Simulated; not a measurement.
# PK2C2O6, r2SCAN: a self-consistent calculation at fixed positions

Program: an electronic-structure code (development build), plane waves with its own PAW datasets. The cell is a known structure type with other elements put in, at an estimated volume. It was generated, and needn't be a real material.

## Input

Lengths are in Å, energies in eV and positions fractional. Keys for the starting density, mixing and convergence are left out.

```yaml
crystal:
  lattice:
    - [2.646167, 4.583288, 0.0]
    - [-2.646167, 4.583288, 0.0]
    - [0.0, -3.055526, 5.941579]
  atoms:
    - { symbol: P, position: [0.0, 0.0, 0.0] }
    - { symbol: K, position: [0.213, 0.213, 0.639] }
    - { symbol: K, position: [0.787, 0.787, 0.361] }
    - { symbol: C, position: [0.586, 0.586, 0.758] }
    - { symbol: C, position: [0.414, 0.414, 0.242] }
    - { symbol: O, position: [0.724, 0.31, 0.758] }
    - { symbol: O, position: [0.724, 0.724, 0.758] }
    - { symbol: O, position: [0.31, 0.724, 0.758] }
    - { symbol: O, position: [0.276, 0.69, 0.242] }
    - { symbol: O, position: [0.69, 0.276, 0.242] }
    - { symbol: O, position: [0.276, 0.276, 0.242] }
kpoints:
  mp_grid: { grid: [4, 4, 3], shift: [0.0, 0.0, 0.0] }
magnetization:
  spin_polarized: false
scf:
  occupations: { method: fermi_dirac }
  lower_state_search: "off"
hamiltonian:
  pseudopotentials: { kind: paw }
  xc: r2scan
basis:
  ecutwfc: 500
```

## Result

- Free energy: -7756.7202 eV per cell, -705.1564 eV per atom (its zero depends on the PAW datasets)
- Energy extrapolated to zero smearing: -7756.6683 eV per cell
- Valence electrons: 67
- k-points at the start of the run: 17
- Spin: not polarised

Electrons near each atom are the smooth valence density's integral over a sphere (radii in Å: P 1.39, K 1.40, C 1.06, O 0.95). The spheres may overlap, only waves up to 11 Å⁻¹ are summed, and the values aren't ionic charges.

| Atom | Electrons |
|---|---|
| P 1 | 3.76 |
| K 2 | 7.88 |
| K 3 | 7.88 |
| C 4 | 6.22 |
| C 5 | 6.22 |
| O 6 | 5.99 |
| O 7 | 5.99 |
| O 8 | 5.99 |
| O 9 | 5.99 |
| O 10 | 5.99 |
| O 11 | 5.99 |

Long-wave Fourier components of the smooth valence density, as its integral over the cell times exp(-iG·r), in electrons:

| h k l | d, Å | Re | Im |
|---|---|---|---|
| 0 0 1 | 5.942 | -3.99 | 0.00 |
| 1 0 0 | 4.439 | -6.24 | 0.00 |
| 1 1 -1 | 4.439 | -6.24 | 0.00 |
| 0 1 0 | 4.439 | -6.24 | 0.00 |
| 0 1 -1 | 4.076 | 4.20 | 0.00 |
| 1 0 -1 | 4.076 | 4.20 | 0.00 |
| 1 1 0 | 4.076 | 4.20 | 0.00 |
| 1 0 1 | 3.195 | -4.21 | 0.00 |
| 1 1 -2 | 3.195 | -4.21 | 0.00 |
| 0 1 1 | 3.195 | -4.21 | 0.00 |
| 0 0 2 | 2.971 | -31.0 | 0.00 |
| 1 0 -2 | 2.814 | 20.3 | 0.00 |
| 1 1 1 | 2.814 | 20.3 | 0.00 |
| 0 1 -2 | 2.814 | 20.3 | 0.00 |

This state isn't known to be the ground state.
